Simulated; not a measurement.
# Si4, PBE: a self-consistent calculation at fixed positions

Program: an electronic-structure code (development build), plane waves with its own PAW datasets. The cell is a known structure type with other elements put in, then strained and with its atoms displaced. It was generated, and needn't be a real material.

## Input

Lengths are in Å, energies in eV and positions fractional. Keys for the starting density, mixing and convergence are left out.

```yaml
crystal:
  lattice:
    - [-3.363725, 0.038956, 0.062189]
    - [0.047755, -4.137372, 0.14434]
    - [1.58798, -0.197227, 4.910184]
  atoms:
    - { symbol: Si, position: [0.10237, 0.911931, 0.19239] }
    - { symbol: Si, position: [0.603131, 0.592466, 0.194608] }
    - { symbol: Si, position: [0.892565, 0.098381, 0.803772] }
    - { symbol: Si, position: [0.404488, 0.408672, 0.802031] }
kpoints:
  mp_grid: { grid: [6, 4, 4], shift: [0.0, 0.0, 0.5] }
magnetization:
  spin_polarized: false
scf:
  occupations: { method: fermi_dirac }
  lower_state_search: "off"
hamiltonian:
  pseudopotentials: { kind: paw }
  xc: pbe
basis:
  ecutwfc: 420
```

## Result

- Free energy: -2537.9681 eV per cell, -634.4920 eV per atom (its zero depends on the PAW datasets)
- Energy extrapolated to zero smearing: -2537.9319 eV per cell
- Valence electrons: 16
- k-points at the start of the run: 48
- Spin: not polarised

Electrons near each atom are the smooth valence density's integral over a sphere (radii in Å: Si 1.40). The spheres may overlap, only waves up to 11 Å⁻¹ are summed, and the values aren't ionic charges.

| Atom | Electrons |
|---|---|
| Si 1 | 3.97 |
| Si 2 | 3.85 |
| Si 3 | 4.01 |
| Si 4 | 3.89 |

Long-wave Fourier components of the smooth valence density, as its integral over the cell times exp(-iG·r), in electrons:

| h k l | d, Å | Re | Im |
|---|---|---|---|
| 0 0 1 | 4.929 | 3.49 | 0.04 |
| 0 1 0 | 4.128 | 0.00 | -0.10 |
| 0 1 1 | 3.283 | 3.00 | -0.04 |
| 1 0 0 | 3.220 | -0.02 | 0.09 |
| 1 0 -1 | 3.144 | 0.08 | 0.08 |
| 0 1 -1 | 3.059 | -2.52 | 0.05 |
| 1 -1 -1 | 2.559 | 1.69 | 0.04 |
| 1 -1 0 | 2.540 | 1.57 | -0.01 |
| 1 1 0 | 2.538 | 1.60 | -0.02 |
| 0 0 2 | 2.465 | -1.44 | -0.02 |
| 1 1 -1 | 2.447 | 1.43 | -0.06 |
| 1 0 -2 | 2.306 | 0.06 | 0.00 |
| 0 1 2 | 2.186 | 0.48 | 0.01 |
| 1 1 1 | 2.104 | 0.26 | 0.01 |

This state isn't known to be the ground state.
